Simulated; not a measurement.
# V2F6, r2SCAN: a self-consistent calculation at fixed positions

Program: an electronic-structure code (development build), plane waves with its own PAW datasets. The cell is a known structure type with other elements put in, at an estimated volume. It was generated, and needn't be a real material.

## Input

Lengths are in Å, energies in eV and positions fractional. Keys for the starting density, mixing and convergence are left out.

```yaml
crystal:
  lattice:
    - [2.56394042, -4.63119688, 0.0]
    - [2.56394042, -1.60586583, -4.3438632]
    - [5.46458218, 0.0, 0.0]
  atoms:
    - { symbol: V, position: [0.0, 0.0, 0.0] }
    - { symbol: V, position: [0.5, 0.5, 0.5] }
    - { symbol: F, position: [0.3393, 0.75, 0.75] }
    - { symbol: F, position: [0.1607, 0.3393, 0.75] }
    - { symbol: F, position: [0.75, 0.1607, 0.75] }
    - { symbol: F, position: [0.6607, 0.25, 0.25] }
    - { symbol: F, position: [0.8393, 0.6607, 0.25] }
    - { symbol: F, position: [0.25, 0.8393, 0.25] }
kpoints:
  mp_grid: { grid: [4, 4, 4], shift: [0.0, 0.0, 0.0] }
magnetization:
  spin_polarized: true
scf:
  occupations: { method: fermi_dirac, width: 0.0319 }
hamiltonian:
  pseudopotentials: { kind: paw }
  xc: r2scan
basis:
  ecutwfc: 500
```

## Result

- Free energy: -10701.4130 eV per cell, -1337.6766 eV per atom (its zero depends on the PAW datasets)
- Energy extrapolated to zero smearing: -10701.4130 eV per cell
- Valence electrons: 68
- k-points at the start of the run: 36 (the crystal's symmetry wasn't imposed)
- Spin: collinear
- Total spin moment of the cell: about 4.0 μB

Electrons near each atom are the smooth valence density's integral over a sphere (radii in Å: V 1.40, F 0.96). The spheres may overlap, only waves up to 11 Å⁻¹ are summed, and the values aren't ionic charges. The spin moments are the program's own, from other spheres that don't overlap.

| Atom | Electrons | Spin moment, μB |
|---|---|---|
| V 1 | 12.62 | 1.57 |
| V 2 | 12.62 | 1.57 |
| F 3 | 6.77 | 0.01 |
| F 4 | 6.77 | 0.01 |
| F 5 | 6.77 | 0.02 |
| F 6 | 6.77 | 0.01 |
| F 7 | 6.77 | 0.01 |
| F 8 | 6.77 | 0.02 |

Long-wave Fourier components of the smooth valence density, as its integral over the cell times exp(-iG·r), in electrons:

| h k l | d, Å | Re | Im |
|---|---|---|---|
| 0 1 0 | 4.344 | 0.04 | 0.00 |
| 1 1 1 | 4.344 | -0.03 | 0.00 |
| 1 1 0 | 3.800 | 27.0 | 0.00 |
| 1 0 1 | 3.800 | 27.0 | 0.00 |
| 0 1 1 | 3.800 | 27.0 | 0.00 |
| 1 0 -1 | 2.730 | 8.05 | 0.00 |
| 0 1 -1 | 2.730 | 8.09 | 0.00 |
| 1 1 2 | 2.730 | 8.06 | 0.00 |
| 1 -1 0 | 2.647 | 2.06 | 0.00 |
| 2 1 1 | 2.647 | 2.04 | 0.00 |
| 1 2 1 | 2.647 | 2.08 | 0.00 |
| 1 1 -1 | 2.338 | -0.07 | 0.00 |
| 2 1 0 | 2.285 | -18.0 | 0.00 |
| 1 -1 -1 | 2.285 | 18.0 | 0.00 |

This state isn't known to be the ground state.
